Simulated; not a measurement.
# Pt4As8, r2SCAN: a self-consistent calculation at fixed positions

Program: an electronic-structure code (development build), plane waves with its own PAW datasets. The cell is strained, with displaced atoms. It was generated, and needn't be a real material.

## Input

Lengths are in Å, energies in eV and positions fractional. Keys for the starting density, mixing and convergence are left out.

```yaml
crystal:
  lattice:
    - [6.001709, 0.085798, -0.080065]
    - [0.085798, 5.88099, 0.078149]
    - [-0.080065, 0.078149, 6.008749]
  atoms:
    - { symbol: Pt, position: [0.004061, 0.002771, 0.9941] }
    - { symbol: Pt, position: [0.493763, 0.996002, 0.496429] }
    - { symbol: Pt, position: [0.520755, 0.486051, 0.00086] }
    - { symbol: Pt, position: [0.995288, 0.494806, 0.495932] }
    - { symbol: As, position: [0.36589, 0.376, 0.377635] }
    - { symbol: As, position: [0.122806, 0.614018, 0.873694] }
    - { symbol: As, position: [0.8874, 0.119875, 0.608644] }
    - { symbol: As, position: [0.626555, 0.880433, 0.120925] }
    - { symbol: As, position: [0.602473, 0.617526, 0.606012] }
    - { symbol: As, position: [0.877099, 0.381925, 0.124126] }
    - { symbol: As, position: [0.116904, 0.876195, 0.377112] }
    - { symbol: As, position: [0.386803, 0.113547, 0.880873] }
kpoints:
  mp_grid: { grid: [3, 3, 3], shift: [0.5, 0.5, 0.5] }
magnetization:
  spin_polarized: false
scf:
  occupations: { method: fermi_dirac }
  lower_state_search: "off"
hamiltonian:
  pseudopotentials: { kind: paw }
  xc: r2scan
basis:
  ecutwfc: 500
```

## Result

- Free energy: -89070.1647 eV per cell, -7422.5137 eV per atom (its zero depends on the PAW datasets)
- Energy extrapolated to zero smearing: -89070.1612 eV per cell
- Valence electrons: 192
- k-points at the start of the run: 14
- Spin: not polarised

Electrons near each atom are the smooth valence density's integral over a sphere (radii in Å: Pt 1.40, As 1.40). The spheres may overlap, only waves up to 11 Å⁻¹ are summed, and the values aren't ionic charges.

| Atom | Electrons |
|---|---|
| Pt 1 | 17.29 |
| Pt 2 | 17.35 |
| Pt 3 | 17.32 |
| Pt 4 | 17.37 |
| As 5 | 14.35 |
| As 6 | 14.21 |
| As 7 | 14.33 |
| As 8 | 14.27 |
| As 9 | 14.31 |
| As 10 | 14.46 |
| As 11 | 14.34 |
| As 12 | 14.30 |

Long-wave Fourier components of the smooth valence density, as the integral over the cell of the density times exp(-iG·r), in electrons:

| h k l | d, Å | Re | Im |
|---|---|---|---|
| 0 0 1 | 6.005 | -1.67 | -2.14 |
| 1 0 0 | 5.998 | 0.31 | 0.11 |
| 0 1 0 | 5.878 | -0.12 | -1.79 |
| 1 0 -1 | 4.303 | -2.55 | 3.23 |
| 1 1 0 | 4.261 | 0.00 | -2.24 |
| 0 1 1 | 4.258 | 0.45 | -0.81 |
| 1 0 1 | 4.187 | 1.21 | 2.01 |
| 0 1 -1 | 4.145 | 0.72 | -1.87 |
| 1 -1 0 | 4.138 | -0.39 | -0.99 |
| 1 1 1 | 3.475 | 14.0 | 3.15 |
| 1 1 -1 | 3.475 | 14.6 | -0.38 |
| 1 -1 -1 | 3.469 | 14.4 | -3.76 |
| 1 -1 1 | 3.349 | 13.0 | -4.81 |
| 0 0 2 | 3.003 | 49.7 | 2.21 |

This state isn't known to be the ground state.
